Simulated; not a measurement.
# Fe2Sb4, PBE: a self-consistent calculation at fixed positions

Program: an electronic-structure code (development build), plane waves with its own PAW datasets. The cell is disordered. It was generated, and needn't be a real material.

## Input

Lengths are in Å, energies in eV and positions fractional. Keys for the starting density, mixing and convergence are left out.

```yaml
crystal:
  lattice:
    - [5.285692, 0.555032, 0.554464]
    - [0.089781, 5.079611, 0.372637]
    - [0.624496, 0.062454, 5.142029]
  atoms:
    - { symbol: Fe, position: [0.647169, 0.944831, 0.360833] }
    - { symbol: Fe, position: [0.39752, 0.435909, 0.536177] }
    - { symbol: Sb, position: [0.664007, 0.670239, 0.859598] }
    - { symbol: Sb, position: [0.192006, 0.852452, 0.214849] }
    - { symbol: Sb, position: [0.940972, 0.379968, 0.323116] }
    - { symbol: Sb, position: [0.912531, 0.137909, 0.84832] }
kpoints:
  mp_grid: { grid: [4, 4, 4], shift: [0.0, 0.5, 0.5] }
magnetization:
  spin_polarized: false
scf:
  occupations: { method: fermi_dirac }
  lower_state_search: "off"
hamiltonian:
  pseudopotentials: { kind: paw }
  xc: pbe
basis:
  ecutwfc: 420
```

## Result

- Free energy: -34893.1430 eV per cell, -5815.5238 eV per atom (its zero depends on the PAW datasets)
- Energy extrapolated to zero smearing: -34892.9609 eV per cell
- Valence electrons: 92
- k-points at the start of the run: 32
- Spin: not polarised

Electrons near each atom are the smooth valence density's integral over a sphere (radii in Å: Fe 1.40, Sb 1.40). The spheres may overlap, only waves up to 11 Å⁻¹ are summed, and the values aren't ionic charges.

| Atom | Electrons |
|---|---|
| Fe 1 | 15.38 |
| Fe 2 | 15.20 |
| Sb 3 | 13.13 |
| Sb 4 | 13.19 |
| Sb 5 | 13.20 |
| Sb 6 | 13.17 |

Long-wave Fourier components of the smooth valence density, as its integral over the cell times exp(-iG·r), in electrons:

| h k l | d, Å | Re | Im |
|---|---|---|---|
| 1 0 0 | 5.175 | -0.05 | 12.6 |
| 0 1 0 | 5.043 | 0.79 | 2.05 |
| 0 0 1 | 5.040 | -10.8 | -11.1 |
| 1 0 1 | 4.075 | 5.12 | 0.27 |
| 1 1 0 | 3.834 | 5.95 | -6.61 |
| 0 1 1 | 3.677 | 14.6 | -1.29 |
| 0 1 -1 | 3.462 | 3.40 | 17.0 |
| 1 -1 0 | 3.424 | 5.26 | 20.0 |
| 1 1 1 | 3.406 | 8.01 | -10.8 |
| 1 0 -1 | 3.276 | 19.3 | 10.4 |
| 1 -1 1 | 2.976 | -3.54 | 17.3 |
| 1 1 -1 | 2.788 | 4.52 | -23.1 |
| 1 -1 -1 | 2.708 | 3.53 | -30.0 |
| 2 0 0 | 2.588 | -0.16 | 0.15 |

This state isn't known to be the ground state.
